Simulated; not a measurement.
# NiO, a composed functional: a self-consistent calculation at fixed positions

Program: an electronic-structure code (development build), plane waves with its own PAW datasets. The cell matches entry 4320499 of the Crystallography Open Database, at 1.017 times its volume per atom.

## Input

Lengths are in Å, energies in eV and positions fractional. Keys for the starting density, mixing and convergence are left out.

```yaml
crystal:
  lattice:
    - [0.0, 2.109904, 2.109904]
    - [2.109904, 0.0, 2.109904]
    - [2.109904, 2.109904, 0.0]
  atoms:
    - { symbol: Ni, position: [0.0, 0.0, 0.0] }
    - { symbol: O, position: [0.5, 0.5, 0.5] }
kpoints:
  mp_grid: { grid: [5, 5, 5], shift: [0, 0, 0] }
magnetization:
  spin_polarized: false
scf:
  occupations: { method: gaussian, width: 0.0497 }
hamiltonian:
  pseudopotentials: { kind: paw }
  xc: { exchange: pbesol, correlation: pbesol, exx: { coeff: 0.411 } }
basis:
  ecutwfc: 420
```

## Result

The hybrid ran on the mesh above. Its free energy and density were then corrected to a 7×7×7 mesh, by adding the change that a PBEsol run showed between the two meshes.

- Free energy: -6379.9224 eV per cell, -3189.9612 eV per atom (its zero depends on the PAW datasets)
- Valence electrons: 24
- k-points at the start of the run: 10
- Spin: not polarised

Electrons near each atom are the smooth valence density's integral over a sphere (radii in Å: Ni 1.38, O 0.95). The spheres may overlap, only waves up to 11 Å⁻¹ are summed, and the values aren't ionic charges.

| Atom | Electrons |
|---|---|
| Ni 1 | 17.60 |
| O 2 | 5.63 |

Long-wave Fourier components of the smooth valence density, as its integral over the cell times exp(-iG·r), in electrons:

| h k l | d, Å | Re | Im |
|---|---|---|---|
| 0 0 1 | 2.436 | 8.38 | 0.00 |
| 0 1 0 | 2.436 | 8.38 | 0.00 |
| 1 0 0 | 2.436 | 8.38 | 0.00 |
| 1 1 1 | 2.436 | 8.38 | 0.00 |
| 0 1 1 | 2.110 | 14.2 | 0.00 |
| 1 0 1 | 2.110 | 14.2 | 0.00 |
| 1 1 0 | 2.110 | 14.2 | 0.00 |
| 0 1 -1 | 1.492 | 9.59 | 0.00 |
| 1 0 -1 | 1.492 | 9.59 | 0.00 |
| 1 1 2 | 1.492 | 9.59 | 0.00 |
| 1 2 1 | 1.492 | 9.59 | 0.00 |
| 1 -1 0 | 1.492 | 9.59 | 0.00 |
| 2 1 1 | 1.492 | 9.59 | 0.00 |
| 0 1 2 | 1.272 | 5.13 | 0.00 |

A later search on this cell and these settings reached a state 1041 meV per atom lower, so the state above isn't the ground state.
